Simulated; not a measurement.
# P4Cr2, a composed functional: a self-consistent calculation at fixed positions

Program: an electronic-structure code (development build), plane waves with its own PAW datasets. The cell is strained, with displaced atoms. It was generated, and needn't be a real material. It carries a charge of -1 e.

## Input

Lengths are in Å, energies in eV and positions fractional. Keys for the starting density, mixing and convergence are left out.

```yaml
crystal:
  lattice:
    - [0.013683, 3.042798, 0.046617]
    - [4.096511, -1.502879, -0.049134]
    - [-0.568334, 1.423679, -6.178462]
  atoms:
    - { symbol: P, position: [0.599223, 0.775584, 0.570085] }
    - { symbol: P, position: [0.329294, 0.199726, 0.3935] }
    - { symbol: P, position: [0.15501, 0.270334, 0.980324] }
    - { symbol: P, position: [0.91589, 0.763633, 0.031604] }
    - { symbol: Cr, position: [0.861378, 0.378595, 0.711924], spin: 3.0 }
    - { symbol: Cr, position: [0.219338, 0.625186, 0.288646], spin: -3.0 }
kpoints:
  mp_grid: { grid: [6, 5, 3], shift: [0, 0, 0] }
magnetization:
  spin_polarized: true
scf:
  occupations: { method: fermi_dirac }
hamiltonian:
  pseudopotentials: { kind: paw }
  xc:
    exchange: hjs_pbesol
    correlation: pbesol
    exx: { coeff: 0.321, omega: 0.193 }
total_charge: -1
basis:
  ecutwfc: 420
```

## Result

- Free energy: -9689.4645 eV per cell, -1614.9107 eV per atom (its zero depends on the PAW datasets)
- Energy extrapolated to zero smearing: -9689.4485 eV per cell
- Valence electrons: 49
- k-points at the start of the run: 46
- Spin: collinear
- Total spin moment of the cell: about 0.2 μB

Electrons near each atom are the smooth valence density's integral over a sphere (radii in Å: P 1.39, Cr 1.40). The spheres may overlap, only waves up to 11 Å⁻¹ are summed, and the values aren't ionic charges. The spin moments are the program's own, from other spheres that don't overlap.

| Atom | Electrons | Spin moment, μB |
|---|---|---|
| P 1 | 5.09 | -0.06 |
| P 2 | 5.05 | -0.01 |
| P 3 | 5.29 | -0.03 |
| P 4 | 5.23 | 0.01 |
| Cr 5 | 14.10 | 2.05 |
| Cr 6 | 14.55 | -1.71 |

Long-wave Fourier components of the smooth valence density, as the integral over the cell of the density times exp(-iG·r), in electrons:

| h k l | d, Å | Re | Im |
|---|---|---|---|
| 0 0 1 | 6.203 | -4.90 | -1.03 |
| 0 1 0 | 4.088 | -14.7 | 0.34 |
| 0 1 -1 | 3.557 | -10.1 | 0.06 |
| 0 1 1 | 3.286 | 14.7 | -0.88 |
| 0 0 2 | 3.102 | -12.0 | 0.19 |
| 1 0 0 | 2.820 | 7.76 | -2.96 |
| 1 -1 1 | 2.774 | 8.67 | -3.37 |
| 1 -1 0 | 2.772 | -12.7 | 4.11 |
| 1 0 1 | 2.749 | -14.1 | 4.00 |
| 0 1 -2 | 2.580 | 13.5 | 0.16 |
| 1 0 -1 | 2.418 | 15.0 | -3.10 |
| 0 1 2 | 2.375 | 7.11 | 0.30 |
| 1 -1 2 | 2.345 | 12.3 | -2.10 |
| 1 -1 -1 | 2.343 | -0.51 | 0.25 |

This state isn't known to be the ground state.
